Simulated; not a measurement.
# Br8PdGa2, PBE: a self-consistent calculation at fixed positions

Program: an electronic-structure code (development build), plane waves with its own PAW datasets. The cell is strained, with displaced atoms. It was generated, and needn't be a real material.

## Input

Lengths are in Å, energies in eV and positions fractional. Keys for the starting density, mixing and convergence are left out.

```yaml
crystal:
  lattice:
    - [6.264917, 4.021423, -0.016925]
    - [6.279347, -4.044062, -0.010429]
    - [0.572269, 0.004781, -7.156328]
  atoms:
    - { symbol: Br, position: [0.318569, 0.919552, 0.818534] }
    - { symbol: Br, position: [0.09658, 0.671356, 0.155665] }
    - { symbol: Br, position: [0.713724, 0.092565, 0.117317] }
    - { symbol: Br, position: [0.912865, 0.330188, 0.848057] }
    - { symbol: Br, position: [0.387555, 0.39727, 0.684822] }
    - { symbol: Br, position: [0.617173, 0.60367, 0.23188] }
    - { symbol: Pd, position: [0.0174, 0.96315, 0.957687] }
    - { symbol: Br, position: [0.189926, 0.140531, 0.397329] }
    - { symbol: Br, position: [0.807838, 0.834262, 0.626532] }
    - { symbol: Ga, position: [0.167492, 0.234963, 0.66383] }
    - { symbol: Ga, position: [0.774664, 0.832207, 0.339491] }
kpoints:
  mp_grid: { grid: [3, 3, 3], shift: [0.0, 0.5, 0.0] }
magnetization:
  spin_polarized: false
scf:
  occupations: { method: fermi_dirac }
  lower_state_search: "off"
hamiltonian:
  pseudopotentials: { kind: paw }
  xc: pbe
basis:
  ecutwfc: 420
```

## Result

- Free energy: -36809.2192 eV per cell, -3346.2927 eV per atom (its zero depends on the PAW datasets)
- Energy extrapolated to zero smearing: -36809.2164 eV per cell
- Valence electrons: 100
- k-points at the start of the run: 14
- Spin: not polarised

Electrons near each atom are the smooth valence density's integral over a sphere (radii in Å: Br 1.40, Pd 1.40, Ga 1.40). The spheres may overlap, only waves up to 11 Å⁻¹ are summed, and the values aren't ionic charges.

| Atom | Electrons |
|---|---|
| Br 1 | 6.25 |
| Br 2 | 6.11 |
| Br 3 | 6.22 |
| Br 4 | 6.24 |
| Br 5 | 6.06 |
| Br 6 | 6.01 |
| Pd 7 | 17.50 |
| Br 8 | 6.31 |
| Br 9 | 6.24 |
| Ga 10 | 12.81 |
| Ga 11 | 12.29 |

Long-wave Fourier components of the smooth valence density, as its integral over the cell times exp(-iG·r), in electrons:

| h k l | d, Å | Re | Im |
|---|---|---|---|
| 0 0 1 | 7.155 | 6.33 | 5.96 |
| 0 1 0 | 6.789 | 24.4 | 2.49 |
| 1 0 0 | 6.766 | 25.1 | -0.29 |
| 1 1 0 | 6.251 | -3.33 | 1.44 |
| 0 1 1 | 5.034 | 30.1 | 6.14 |
| 1 0 1 | 5.032 | 33.4 | 7.76 |
| 1 1 1 | 4.911 | 40.4 | 2.58 |
| 0 1 -1 | 4.822 | -10.3 | 2.91 |
| 1 0 -1 | 4.808 | -8.72 | -5.03 |
| 1 1 -1 | 4.527 | 17.0 | -0.79 |
| 1 -1 0 | 4.033 | 35.1 | 3.06 |
| 1 2 0 | 3.708 | -9.16 | 6.48 |
| 2 1 0 | 3.697 | -9.25 | -1.66 |
| 0 0 2 | 3.578 | -7.34 | 2.17 |

This state isn't known to be the ground state.
